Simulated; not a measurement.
# Hg3Sr3O6, r2SCAN +U: a self-consistent calculation at fixed positions

Program: an electronic-structure code (development build), plane waves with its own PAW datasets. The cell is strained, with displaced atoms. It was generated, and needn't be a real material.

## Input

Lengths are in Å, energies in eV and positions fractional. Keys for the starting density, mixing and convergence are left out.

```yaml
crystal:
  lattice:
    - [3.734478, -0.082238, -0.008995]
    - [-1.93846, 3.53989, 0.021663]
    - [-0.044567, 0.098196, 20.099135]
  atoms:
    - { symbol: Hg, position: [0.386016, 0.999092, 0.668184] }
    - { symbol: Hg, position: [0.993482, 0.371935, 0.331505] }
    - { symbol: Hg, position: [0.619269, 0.620811, 0.999602] }
    - { symbol: Sr, position: [0.376863, 0.000606, 0.168857] }
    - { symbol: Sr, position: [0.999239, 0.381965, 0.833653] }
    - { symbol: Sr, position: [0.613454, 0.632249, 0.501459] }
    - { symbol: O, position: [0.632226, 0.624016, 0.105668] }
    - { symbol: O, position: [0.343854, 0.967211, 0.771755] }
    - { symbol: O, position: [0.986416, 0.364104, 0.434517] }
    - { symbol: O, position: [0.629755, 0.625175, 0.898292] }
    - { symbol: O, position: [0.996446, 0.367717, 0.226684] }
    - { symbol: O, position: [0.357459, 0.987703, 0.562659] }
kpoints:
  mp_grid: { grid: [6, 5, 1], shift: [0.5, 0.0, 0.5] }
magnetization:
  spin_polarized: false
scf:
  occupations: { method: fermi_dirac, width: 0.0102 }
  lower_state_search: "off"
hamiltonian:
  pseudopotentials: { kind: paw }
  xc: r2scan
  hubbard:
    projectors: all-electron-ortho-atomic
    sites: [{ species: Hg, l: d, u_eff: 9.02 }]
basis:
  ecutwfc: 500
```

## Result

- Free energy: -55563.4446 eV per cell, -4630.2871 eV per atom (its zero depends on the PAW datasets)
- Energy extrapolated to zero smearing: -55563.4446 eV per cell
- Valence electrons: 126
- k-points at the start of the run: 15
- Spin: not polarised

Electrons near each atom are the smooth valence density's integral over a sphere (radii in Å: Hg 1.40, Sr 1.40, O 0.95). The spheres may overlap, only waves up to 11 Å⁻¹ are summed, and the values aren't ionic charges.

| Atom | Electrons |
|---|---|
| Hg 1 | 18.59 |
| Hg 2 | 18.62 |
| Hg 3 | 18.63 |
| Sr 4 | 8.09 |
| Sr 5 | 8.10 |
| Sr 6 | 8.06 |
| O 7 | 5.56 |
| O 8 | 5.59 |
| O 9 | 5.59 |
| O 10 | 5.62 |
| O 11 | 5.60 |
| O 12 | 5.58 |

Eigenvalues of the Hubbard occupation matrices (for one spin):

- Hg 1 5d: 0.95 1.00 1.00 1.00 1.00
- Hg 2 5d: 0.94 1.00 1.00 1.00 1.00
- Hg 3 5d: 0.94 1.00 1.00 1.00 1.00

Long-wave Fourier components of the smooth valence density, as the integral over the cell of the density times exp(-iG·r), in electrons:

| h k l | d, Å | Re | Im |
|---|---|---|---|
| 0 0 1 | 20.098 | 0.47 | -0.18 |
| 0 0 2 | 10.049 | -0.89 | -0.02 |
| 0 0 3 | 6.699 | 15.7 | 0.80 |
| 0 0 4 | 5.025 | 0.85 | 0.70 |
| 0 0 5 | 4.020 | -0.11 | 1.15 |
| 0 1 0 | 3.496 | -11.9 | 0.94 |
| 0 1 1 | 3.450 | -26.7 | 40.3 |
| 0 1 -1 | 3.439 | -2.95 | -6.80 |
| 1 -1 0 | 3.352 | -12.9 | 0.68 |
| 0 0 6 | 3.350 | 35.4 | -0.49 |
| 0 1 2 | 3.312 | -5.12 | -8.78 |
| 1 -1 -1 | 3.311 | 8.34 | -0.33 |
| 1 -1 1 | 3.302 | 46.1 | -1.33 |
| 0 1 -2 | 3.292 | -31.1 | 52.4 |

This state isn't known to be the ground state.
